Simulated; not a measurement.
# O8Pr4AuLi, a composed functional: a self-consistent calculation at fixed positions

Program: an electronic-structure code (development build), plane waves with its own PAW datasets. The cell is a known structure type with other elements put in, then strained and with its atoms displaced. It was generated, and needn't be a real material.

## Input

Lengths are in Å, energies in eV and positions fractional. Keys for the starting density, mixing and convergence are left out.

```yaml
crystal:
  lattice:
    - [-5.810082, -0.00209, -0.013154]
    - [-0.002087, -5.803679, -0.000535]
    - [0.015259, 2.902419, 6.285927]
  atoms:
    - { symbol: O, position: [0.750118, 0.750193, 0.996695] }
    - { symbol: O, position: [0.263779, 0.254164, 0.992903] }
    - { symbol: O, position: [0.744674, 0.233043, 0.001637] }
    - { symbol: O, position: [0.261541, 0.753472, 0.006956] }
    - { symbol: Pr, position: [0.987423, 0.149958, 0.29012] }
    - { symbol: Pr, position: [0.996133, 0.849757, 0.707604] }
    - { symbol: Pr, position: [0.507583, 0.369073, 0.699014] }
    - { symbol: Pr, position: [0.491485, 0.642424, 0.29943] }
    - { symbol: Au, position: [0.497235, 0.996512, 0.005687] }
    - { symbol: O, position: [0.756237, 0.011644, 0.509841] }
    - { symbol: O, position: [0.262861, 0.499619, 0.489174] }
    - { symbol: O, position: [0.234229, 0.008451, 0.491248] }
    - { symbol: O, position: [0.762048, 0.497251, 0.502759] }
    - { symbol: Li, position: [0.995751, 0.488766, 0.999142] }
kpoints:
  mp_grid: { grid: [3, 4, 3], shift: [0.5, 0.0, 0.5] }
magnetization:
  spin_polarized: false
scf:
  occupations: { method: fermi_dirac }
  lower_state_search: "off"
hamiltonian:
  pseudopotentials: { kind: paw }
  xc: { exchange: { rpw86: 0.78, pbe: 0.22 }, correlation: lda }
basis:
  ecutwfc: 420
```

## Result

- Free energy: -46358.9940 eV per cell, -3311.3567 eV per atom (its zero depends on the PAW datasets)
- Energy extrapolated to zero smearing: -46358.1899 eV per cell
- Valence electrons: 122
- k-points at the start of the run: 19
- Spin: not polarised

Electrons near each atom are the smooth valence density's integral over a sphere (radii in Å: O 0.95, Pr 1.40, Au 1.40, Li 1.40). The spheres may overlap, only waves up to 11 Å⁻¹ are summed, and the values aren't ionic charges.

| Atom | Electrons |
|---|---|
| O 1 | 5.67 |
| O 2 | 5.66 |
| O 3 | 5.69 |
| O 4 | 5.69 |
| Pr 5 | 10.38 |
| Pr 6 | 10.35 |
| Pr 7 | 10.37 |
| Pr 8 | 10.37 |
| Au 9 | 18.28 |
| O 10 | 5.69 |
| O 11 | 5.72 |
| O 12 | 5.67 |
| O 13 | 5.74 |
| Li 14 | 3.01 |

Long-wave Fourier components of the smooth valence density, as its integral over the cell times exp(-iG·r), in electrons:

| h k l | d, Å | Re | Im |
|---|---|---|---|
| 0 0 1 | 6.286 | 7.42 | -0.85 |
| 1 0 0 | 5.810 | -14.2 | 0.78 |
| 0 1 -1 | 5.270 | 15.9 | 1.63 |
| 0 1 0 | 5.269 | 12.9 | -0.18 |
| 1 0 -1 | 4.276 | -11.7 | -0.95 |
| 1 0 1 | 4.257 | -14.7 | 0.19 |
| 1 1 -1 | 3.908 | -0.24 | 0.42 |
| 1 -1 0 | 3.905 | 2.51 | 1.34 |
| 1 1 0 | 3.901 | 4.67 | 0.17 |
| 1 -1 1 | 3.898 | 1.73 | 2.41 |
| 0 1 -2 | 3.398 | 11.4 | 0.55 |
| 0 1 1 | 3.397 | 11.3 | 0.19 |
| 0 0 2 | 3.143 | 31.3 | -0.56 |
| 1 1 -2 | 2.938 | -33.5 | 0.36 |

This state isn't known to be the ground state.
